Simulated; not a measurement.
# Fe4Yb2, HSE06: a self-consistent calculation at fixed positions

Program: an electronic-structure code (development build), plane waves with its own PAW datasets. The cell matches entry 1523366 of the Crystallography Open Database, at 1.036 times its volume per atom.

## Input

Lengths are in Å, energies in eV and positions fractional. Keys for the starting density, mixing and convergence are left out.

```yaml
crystal:
  lattice:
    - [0.0, 3.66247296, 3.66247296]
    - [3.66247296, 0.0, 3.66247296]
    - [3.66247296, 3.66247296, 0.0]
  atoms:
    - { symbol: Fe, position: [0.625, 0.625, 0.625] }
    - { symbol: Fe, position: [0.125, 0.625, 0.625] }
    - { symbol: Fe, position: [0.625, 0.625, 0.125] }
    - { symbol: Fe, position: [0.625, 0.125, 0.625] }
    - { symbol: Yb, position: [0.0, 0.0, 0.0] }
    - { symbol: Yb, position: [0.25, 0.25, 0.25] }
kpoints:
  mp_grid: { grid: [3, 3, 3], shift: [0, 0, 0] }
magnetization:
  spin_polarized: false
scf:
  occupations: { method: fermi_dirac }
hamiltonian:
  pseudopotentials: { kind: paw }
  xc: hse06
basis:
  ecutwfc: 420
```

## Result

The hybrid ran on the mesh above. Its free energy and density were then corrected to a 4×4×4 mesh, by adding the change that a PBE run showed between the two meshes.

- Free energy: -45493.8454 eV per cell, -7582.3076 eV per atom (its zero depends on the PAW datasets)
- Valence electrons: 112
- k-points at the start of the run: 4
- Spin: not polarised

Electrons near each atom are the smooth valence density's integral over a sphere (radii in Å: Fe 1.40, Yb 1.40). The spheres may overlap, only waves up to 11 Å⁻¹ are summed, and the values aren't ionic charges.

| Atom | Electrons |
|---|---|
| Fe 1 | 15.69 |
| Fe 2 | 15.69 |
| Fe 3 | 15.69 |
| Fe 4 | 15.69 |
| Yb 5 | 22.26 |
| Yb 6 | 22.26 |

Long-wave Fourier components of the smooth valence density, as its integral over the cell times exp(-iG·r), in electrons:

| h k l | d, Å | Re | Im |
|---|---|---|---|
| 0 1 0 | 4.229 | 0.49 | -0.49 |
| 1 0 0 | 4.229 | 0.49 | -0.49 |
| 1 1 1 | 4.229 | 0.49 | 0.49 |
| 0 0 1 | 4.229 | 0.49 | -0.49 |
| 0 1 -1 | 2.590 | 30.0 | 0.00 |
| 1 0 -1 | 2.590 | 30.0 | 0.00 |
| 1 1 2 | 2.590 | 30.0 | 0.00 |
| 1 2 1 | 2.590 | 30.0 | 0.00 |
| 1 -1 0 | 2.590 | 30.0 | 0.00 |
| 2 1 1 | 2.590 | 30.0 | 0.00 |
| 0 2 1 | 2.209 | 26.2 | 26.2 |
| 1 2 2 | 2.209 | 26.2 | -26.2 |
| 2 0 1 | 2.209 | 26.2 | 26.2 |
| 2 1 2 | 2.209 | 26.2 | -26.2 |

This state isn't known to be the ground state.
